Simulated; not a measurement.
# Na2Cr2S4, PBE +U with spin-orbit coupling: a self-consistent calculation at fixed positions

Program: an electronic-structure code (development build), plane waves with its own PAW datasets. The cell matches entry 9012108 of the Crystallography Open Database, at 0.998 times its volume per atom.

## Input

Lengths are in Å, energies in eV and positions fractional. Keys for the starting density, mixing and convergence are left out.

```yaml
crystal:
  lattice:
    - [1.777081, 1.026001, 6.451483]
    - [-1.777081, 3.078002, 0.0]
    - [5.331243, -1.026001, -6.451483]
  atoms:
    - { symbol: Na, position: [0.0, 0.5, 0.5] }
    - { symbol: Na, position: [0.5, 0.5, 0.0] }
    - { symbol: Cr, position: [0.0, 0.0, 0.0], spin: 3, spin_axis: [0.63227, -0.12168, -0.76513] }
    - { symbol: Cr, position: [0.5, 0.0, 0.5], spin: 3, spin_axis: [0.63227, -0.12168, -0.76513] }
    - { symbol: S, position: [0.0334, 0.7333, 0.2333] }
    - { symbol: S, position: [0.5334, 0.7333, 0.7333] }
    - { symbol: S, position: [0.4666, 0.2667, 0.2667] }
    - { symbol: S, position: [0.9666, 0.2667, 0.7667] }
kpoints:
  mp_grid: { grid: [4, 6, 3], shift: [0.5, 0.0, 0.5] }
magnetization:
  noncollinear: true
  spin_orbit: true
scf:
  occupations: { method: fermi_dirac, width: 0.0909 }
hamiltonian:
  pseudopotentials: { kind: paw_fr }
  xc: pbe
  hubbard:
    projectors: all-electron-ortho-atomic
    sites: [{ species: Cr, l: d, u_eff: 6.81 }]
basis:
  ecutwfc: 420
```

## Result

- Free energy: -13337.1981 eV per cell, -1667.1498 eV per atom (its zero depends on the PAW datasets)
- Energy extrapolated to zero smearing: -13337.1976 eV per cell
- Valence electrons: 70
- k-points at the start of the run: 36
- Spin: spinor wavefunctions
- Total spin moment of the cell: about (3.8, -0.7, -4.6) μB

Electrons near each atom are the smooth valence density's integral over a sphere (radii in Å: Na 1.40, Cr 1.40, S 1.32). The spheres may overlap, only waves up to 11 Å⁻¹ are summed, and the values aren't ionic charges. The spin moments are the program's own, under a smooth weight round each atom that overlaps its neighbours', so an atom can show some of a neighbour's spin and they needn't add up to the total.

| Atom | Electrons | Spin moment (x, y, z), μB |
|---|---|---|
| Na 1 | 8.33 | -0.01, 0.00, 0.02 |
| Na 2 | 8.33 | -0.01, 0.00, 0.02 |
| Cr 3 | 13.34 | 1.98, -0.38, -2.40 |
| Cr 4 | 13.34 | 1.98, -0.38, -2.40 |
| S 5 | 5.47 | -0.10, 0.02, 0.12 |
| S 6 | 5.47 | -0.10, 0.02, 0.12 |
| S 7 | 5.47 | -0.10, 0.02, 0.12 |
| S 8 | 5.47 | -0.10, 0.02, 0.12 |

Eigenvalues of the Hubbard occupation matrices (spin and orbital together):

- Cr 3 3d: 0.04 0.04 0.04 0.18 0.18 0.58 0.58 0.99 0.99 0.99
- Cr 4 3d: 0.04 0.04 0.04 0.18 0.18 0.58 0.58 0.99 0.99 0.99

Long-wave Fourier components of the smooth valence density, as its integral over the cell times exp(-iG·r), in electrons:

| h k l | d, Å | Re | Im |
|---|---|---|---|
| 1 0 -1 | 6.452 | 15.0 | 0.00 |
| 2 0 -2 | 3.226 | 23.4 | 0.00 |
| 0 1 0 | 3.040 | 4.31 | 0.00 |
| 0 1 -2 | 3.040 | 4.31 | 0.00 |
| 1 0 1 | 3.040 | 4.31 | 0.00 |
| 1 1 -1 | 2.933 | 21.5 | 0.00 |
| 0 0 2 | 2.933 | 21.5 | 0.00 |
| 1 -1 1 | 2.933 | 21.5 | 0.00 |
| 1 -1 -1 | 2.597 | 36.6 | 0.00 |
| 1 1 -3 | 2.597 | 36.6 | 0.00 |
| 2 0 0 | 2.597 | 36.6 | 0.00 |
| 2 1 -2 | 2.409 | 0.60 | 0.00 |
| 1 0 -3 | 2.409 | 0.60 | 0.00 |
| 2 -1 0 | 2.409 | 0.60 | 0.00 |

This state isn't known to be the ground state.
